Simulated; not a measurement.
# K2TeO2, r2SCAN: a self-consistent calculation at fixed positions

Program: an electronic-structure code (development build), plane waves with its own PAW datasets. The cell is a known structure type with other elements put in, at an estimated volume. It was generated, and needn't be a real material.

## Input

Lengths are in Å, energies in eV and positions fractional. Keys for the starting density, mixing and convergence are left out.

```yaml
crystal:
  lattice:
    - [0.0, 4.294197, 0.0]
    - [4.294197, 0.0, 0.0]
    - [2.147099, 2.147099, -6.973616]
  atoms:
    - { symbol: K, position: [0.6574, 0.6574, 0.6852] }
    - { symbol: K, position: [0.3426, 0.3426, 0.3148] }
    - { symbol: Te, position: [0.0, 0.0, 0.0] }
    - { symbol: O, position: [0.8686, 0.8686, 0.2628] }
    - { symbol: O, position: [0.1314, 0.1314, 0.7372] }
kpoints:
  mp_grid: { grid: [5, 5, 3], shift: [0.0, 0.0, 0.0] }
magnetization:
  spin_polarized: false
scf:
  occupations: { method: fermi_dirac }
  lower_state_search: "off"
hamiltonian:
  pseudopotentials: { kind: paw }
  xc: r2scan
basis:
  ecutwfc: 500
```

## Result

- Free energy: -11216.3099 eV per cell, -2243.2620 eV per atom (its zero depends on the PAW datasets)
- Energy extrapolated to zero smearing: -11216.2699 eV per cell
- Valence electrons: 46
- k-points at the start of the run: 24
- Spin: not polarised

Electrons near each atom are the smooth valence density's integral over a sphere (radii in Å: K 1.40, Te 1.40, O 0.95). The spheres may overlap, only waves up to 11 Å⁻¹ are summed, and the values aren't ionic charges.

| Atom | Electrons |
|---|---|
| K 1 | 7.81 |
| K 2 | 7.81 |
| Te 3 | 14.73 |
| O 4 | 5.72 |
| O 5 | 5.72 |

Long-wave Fourier components of the smooth valence density, as its integral over the cell times exp(-iG·r), in electrons:

| h k l | d, Å | Re | Im |
|---|---|---|---|
| 0 0 1 | 6.974 | 7.13 | 0.00 |
| 0 1 1 | 4.104 | 11.8 | 0.00 |
| 1 0 1 | 4.104 | 11.8 | 0.00 |
| 0 1 0 | 4.104 | 11.8 | 0.00 |
| 1 0 0 | 4.104 | 11.8 | 0.00 |
| 0 0 2 | 3.487 | -7.05 | 0.00 |
| 0 1 2 | 3.155 | 12.6 | 0.00 |
| 0 1 -1 | 3.155 | 12.6 | 0.00 |
| 1 0 2 | 3.155 | 12.6 | 0.00 |
| 1 0 -1 | 3.155 | 12.6 | 0.00 |
| 1 1 1 | 3.037 | 28.7 | 0.00 |
| 1 -1 0 | 3.037 | 28.7 | 0.00 |
| 1 -1 1 | 2.784 | 4.08 | 0.00 |
| 1 -1 -1 | 2.784 | 4.08 | 0.00 |

This state isn't known to be the ground state.
